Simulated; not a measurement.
# CaO, a composed functional: a self-consistent calculation at fixed positions

Program: an electronic-structure code (development build), plane waves with its own PAW datasets. The cell matches entry 9006739 of the Crystallography Open Database, at 1.039 times its volume per atom.

## Input

Lengths are in Å, energies in eV and positions fractional. Keys for the starting density, mixing and convergence are left out.

```yaml
crystal:
  lattice:
    - [0.0, 2.51382529, 2.51382529]
    - [2.51382529, 0.0, 2.51382529]
    - [2.51382529, 2.51382529, 0.0]
  atoms:
    - { symbol: Ca, position: [0.0, 0.0, 0.0] }
    - { symbol: O, position: [0.5, 0.5, 0.5] }
kpoints:
  mp_grid: { grid: [4, 4, 4], shift: [0, 0, 0] }
magnetization:
  spin_polarized: false
scf:
  occupations: { method: fermi_dirac, width: 0.0625 }
hamiltonian:
  pseudopotentials: { kind: paw }
  xc:
    exchange: hjs_pbesol
    correlation: pbesol
    exx: { coeff: 0.342, omega: 0.19 }
basis:
  ecutwfc: 420
```

## Result

The hybrid ran on the mesh above. Its free energy and density were then corrected to a 6×6×6 mesh, by adding the change that a PBEsol run showed between the two meshes.

- Free energy: -2370.7742 eV per cell, -1185.3871 eV per atom (its zero depends on the PAW datasets)
- Valence electrons: 16
- k-points at the start of the run: 8
- Spin: not polarised

Electrons near each atom are the smooth valence density's integral over a sphere (radii in Å: Ca 1.40, O 0.95). The spheres may overlap, only waves up to 11 Å⁻¹ are summed, and the values aren't ionic charges.

| Atom | Electrons |
|---|---|
| Ca 1 | 8.44 |
| O 2 | 5.64 |

Long-wave Fourier components of the smooth valence density, as its integral over the cell times exp(-iG·r), in electrons:

| h k l | d, Å | Re | Im |
|---|---|---|---|
| 0 0 1 | 2.903 | 0.96 | 0.00 |
| 0 1 0 | 2.903 | 0.96 | 0.00 |
| 1 0 0 | 2.903 | 0.96 | 0.00 |
| 1 1 1 | 2.903 | 0.96 | 0.00 |
| 0 1 1 | 2.514 | 8.79 | 0.00 |
| 1 0 1 | 2.514 | 8.79 | 0.00 |
| 1 1 0 | 2.514 | 8.79 | 0.00 |
| 1 2 1 | 1.778 | 5.35 | 0.00 |
| 2 1 1 | 1.778 | 5.35 | 0.00 |
| 0 1 -1 | 1.778 | 5.35 | 0.00 |
| 1 0 -1 | 1.778 | 5.35 | 0.00 |
| 1 1 2 | 1.778 | 5.35 | 0.00 |
| 1 -1 0 | 1.778 | 5.35 | 0.00 |
| 0 1 2 | 1.516 | 0.32 | 0.00 |

This state isn't known to be the ground state.
